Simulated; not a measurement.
# H2Ni2Hf2, PBE: a self-consistent calculation at fixed positions

Program: an electronic-structure code (development build), plane waves with its own PAW datasets. The cell is a known structure type with other elements put in, at an estimated volume. It was generated, and needn't be a real material.

## Input

Lengths are in Å, energies in eV and positions fractional. Keys for the starting density, mixing and convergence are left out.

```yaml
crystal:
  lattice:
    - [3.450047, 0.0, 0.0]
    - [1.725024, -5.283685, 0.0]
    - [0.0, 0.0, -4.163214]
  atoms:
    - { symbol: H, position: [0.2152, 0.5696, 0.75] }
    - { symbol: H, position: [0.7848, 0.4304, 0.25] }
    - { symbol: Ni, position: [0.571, 0.858, 0.75] }
    - { symbol: Ni, position: [0.429, 0.142, 0.25] }
    - { symbol: Hf, position: [0.86, 0.28, 0.75] }
    - { symbol: Hf, position: [0.14, 0.72, 0.25] }
kpoints:
  mp_grid: { grid: [6, 4, 4], shift: [0.0, 0.0, 0.0] }
magnetization:
  spin_polarized: false
scf:
  occupations: { method: cold, width: 0.2591 }
  lower_state_search: "off"
hamiltonian:
  pseudopotentials: { kind: paw }
  xc: pbe
basis:
  ecutwfc: 420
```

## Result

- Free energy: -43156.0269 eV per cell, -7192.6712 eV per atom (its zero depends on the PAW datasets)
- Energy extrapolated to zero smearing: -43156.0312 eV per cell
- Valence electrons: 90
- k-points at the start of the run: 42
- Spin: not polarised

Electrons near each atom are the smooth valence density's integral over a sphere (radii in Å: H 0.66, Ni 1.38, Hf 1.40). The spheres may overlap, only waves up to 11 Å⁻¹ are summed, and the values aren't ionic charges.

| Atom | Electrons |
|---|---|
| H 1 | 0.63 |
| H 2 | 0.63 |
| Ni 3 | 17.72 |
| Ni 4 | 17.72 |
| Hf 5 | 23.82 |
| Hf 6 | 23.82 |

Long-wave Fourier components of the smooth valence density, as its integral over the cell times exp(-iG·r), in electrons:

| h k l | d, Å | Re | Im |
|---|---|---|---|
| 0 1 0 | 5.284 | 10.6 | 0.00 |
| 1 0 0 | 3.280 | -2.02 | 0.00 |
| 1 1 0 | 3.280 | -2.01 | 0.00 |
| 0 1 1 | 3.270 | 13.3 | 0.00 |
| 0 1 -1 | 3.270 | -13.3 | 0.00 |
| 0 2 0 | 2.642 | -34.0 | 0.00 |
| 1 0 1 | 2.576 | -33.5 | 0.00 |
| 1 0 -1 | 2.576 | 33.5 | 0.00 |
| 1 1 1 | 2.576 | 33.5 | 0.00 |
| 1 1 -1 | 2.576 | -33.5 | 0.00 |
| 1 2 0 | 2.465 | -32.4 | 0.00 |
| 1 -1 0 | 2.465 | -32.4 | 0.00 |
| 0 2 1 | 2.231 | -31.5 | 0.00 |
| 0 2 -1 | 2.231 | 31.5 | 0.00 |

This state isn't known to be the ground state.
